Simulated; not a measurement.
# Ag2Be4, a composed functional: a self-consistent calculation at fixed positions

Program: an electronic-structure code (development build), plane waves with its own PAW datasets. The cell is strained, with displaced atoms. It was generated, and needn't be a real material.

## Input

Lengths are in Å, energies in eV and positions fractional. Keys for the starting density, mixing and convergence are left out.

```yaml
crystal:
  lattice:
    - [0.015873, 3.166007, 3.14344]
    - [3.15559, 0.017757, 3.141556]
    - [3.165596, 3.174128, 0.007751]
  atoms:
    - { symbol: Ag, position: [0.997452, 0.044092, 0.016737] }
    - { symbol: Ag, position: [0.225935, 0.231472, 0.247632] }
    - { symbol: Be, position: [0.648995, 0.579722, 0.616187] }
    - { symbol: Be, position: [0.135621, 0.622737, 0.623953] }
    - { symbol: Be, position: [0.61495, 0.64673, 0.144052] }
    - { symbol: Be, position: [0.594727, 0.128831, 0.65455] }
kpoints:
  mp_grid: { grid: [5, 5, 5], shift: [0.0, 0.5, 0.0] }
magnetization:
  spin_polarized: false
scf:
  occupations: { method: fermi_dirac }
  lower_state_search: "off"
hamiltonian:
  pseudopotentials: { kind: paw }
  xc:
    exchange: { pbe: { weight: 1.0, kappa: 0.69, mu: 0.1557 } }
    correlation: lyp
basis:
  ecutwfc: 420
```

## Result

- Free energy: -15431.6027 eV per cell, -2571.9338 eV per atom (its zero depends on the PAW datasets)
- Energy extrapolated to zero smearing: -15431.5890 eV per cell
- Valence electrons: 46
- k-points at the start of the run: 63
- Spin: not polarised

Electrons near each atom are the smooth valence density's integral over a sphere (radii in Å: Ag 1.40, Be 1.31). The spheres may overlap, only waves up to 11 Å⁻¹ are summed, and the values aren't ionic charges.

| Atom | Electrons |
|---|---|
| Ag 1 | 18.50 |
| Ag 2 | 18.53 |
| Be 3 | 2.22 |
| Be 4 | 2.26 |
| Be 5 | 2.28 |
| Be 6 | 2.29 |

Long-wave Fourier components of the smooth valence density, as its integral over the cell times exp(-iG·r), in electrons:

| h k l | d, Å | Re | Im |
|---|---|---|---|
| 1 1 1 | 3.654 | 7.67 | 7.56 |
| 0 0 1 | 3.642 | 13.0 | -14.4 |
| 1 0 0 | 3.630 | 14.9 | -12.6 |
| 0 1 0 | 3.627 | 13.9 | -16.9 |
| 1 0 1 | 3.161 | 0.17 | -3.33 |
| 0 1 1 | 3.153 | -0.18 | -6.58 |
| 1 1 0 | 3.139 | 0.01 | -6.82 |
| 1 1 2 | 2.241 | 17.8 | -1.61 |
| 2 1 1 | 2.231 | 17.7 | 0.73 |
| 1 2 1 | 2.226 | 16.5 | -2.17 |
| 0 1 -1 | 2.224 | 18.9 | -0.65 |
| 1 -1 0 | 2.223 | 18.6 | 3.02 |
| 1 0 -1 | 2.222 | 18.9 | 2.45 |
| 2 1 2 | 1.911 | 10.3 | -10.4 |

This state isn't known to be the ground state.
